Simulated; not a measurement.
# LaPt2, r2SCAN: a self-consistent calculation at fixed positions

Program: an electronic-structure code (development build), plane waves with its own PAW datasets. The cell is a known structure type with other elements put in, at an estimated volume. It was generated, and needn't be a real material.

## Input

Lengths are in Å, energies in eV and positions fractional. Keys for the starting density, mixing and convergence are left out.

```yaml
crystal:
  lattice:
    - [0.0, 3.031914, 3.031914]
    - [3.031914, 0.0, 3.031914]
    - [3.031914, 3.031914, 0.0]
  atoms:
    - { symbol: La, position: [0.0, 0.0, 0.0] }
    - { symbol: Pt, position: [0.25, 0.25, 0.25] }
    - { symbol: Pt, position: [0.75, 0.75, 0.75] }
kpoints:
  mp_grid: { grid: [5, 5, 5], shift: [0.0, 0.0, 0.0] }
magnetization:
  spin_polarized: false
scf:
  occupations: { method: methfessel_paxton, width: 0.024 }
  lower_state_search: "off"
hamiltonian:
  pseudopotentials: { kind: paw }
  xc: r2scan
basis:
  ecutwfc: 500
```

## Result

- Free energy: -31337.0047 eV per cell, -10445.6682 eV per atom (its zero depends on the PAW datasets)
- Energy extrapolated to zero smearing: -31337.0043 eV per cell
- Valence electrons: 47
- k-points at the start of the run: 10
- Spin: not polarised

Electrons near each atom are the smooth valence density's integral over a sphere (radii in Å: La 1.40, Pt 1.40). The spheres may overlap, only waves up to 11 Å⁻¹ are summed, and the values aren't ionic charges.

| Atom | Electrons |
|---|---|
| La 1 | 9.03 |
| Pt 2 | 17.38 |
| Pt 3 | 17.38 |

Long-wave Fourier components of the smooth valence density, as its integral over the cell times exp(-iG·r), in electrons:

| h k l | d, Å | Re | Im |
|---|---|---|---|
| 0 0 1 | 3.501 | 5.14 | 0.00 |
| 0 1 0 | 3.501 | 5.14 | 0.00 |
| 1 0 0 | 3.501 | 5.14 | 0.00 |
| 1 1 1 | 3.501 | 5.14 | 0.00 |
| 0 1 1 | 3.032 | -17.9 | 0.00 |
| 1 0 1 | 3.032 | -17.9 | 0.00 |
| 1 1 0 | 3.032 | -17.9 | 0.00 |
| 0 1 -1 | 2.144 | 16.2 | 0.00 |
| 1 0 -1 | 2.144 | 16.2 | 0.00 |
| 1 1 2 | 2.144 | 16.2 | 0.00 |
| 1 2 1 | 2.144 | 16.2 | 0.00 |
| 1 -1 0 | 2.144 | 16.2 | 0.00 |
| 2 1 1 | 2.144 | 16.2 | 0.00 |
| 0 1 2 | 1.828 | 0.84 | 0.00 |

This state isn't known to be the ground state.
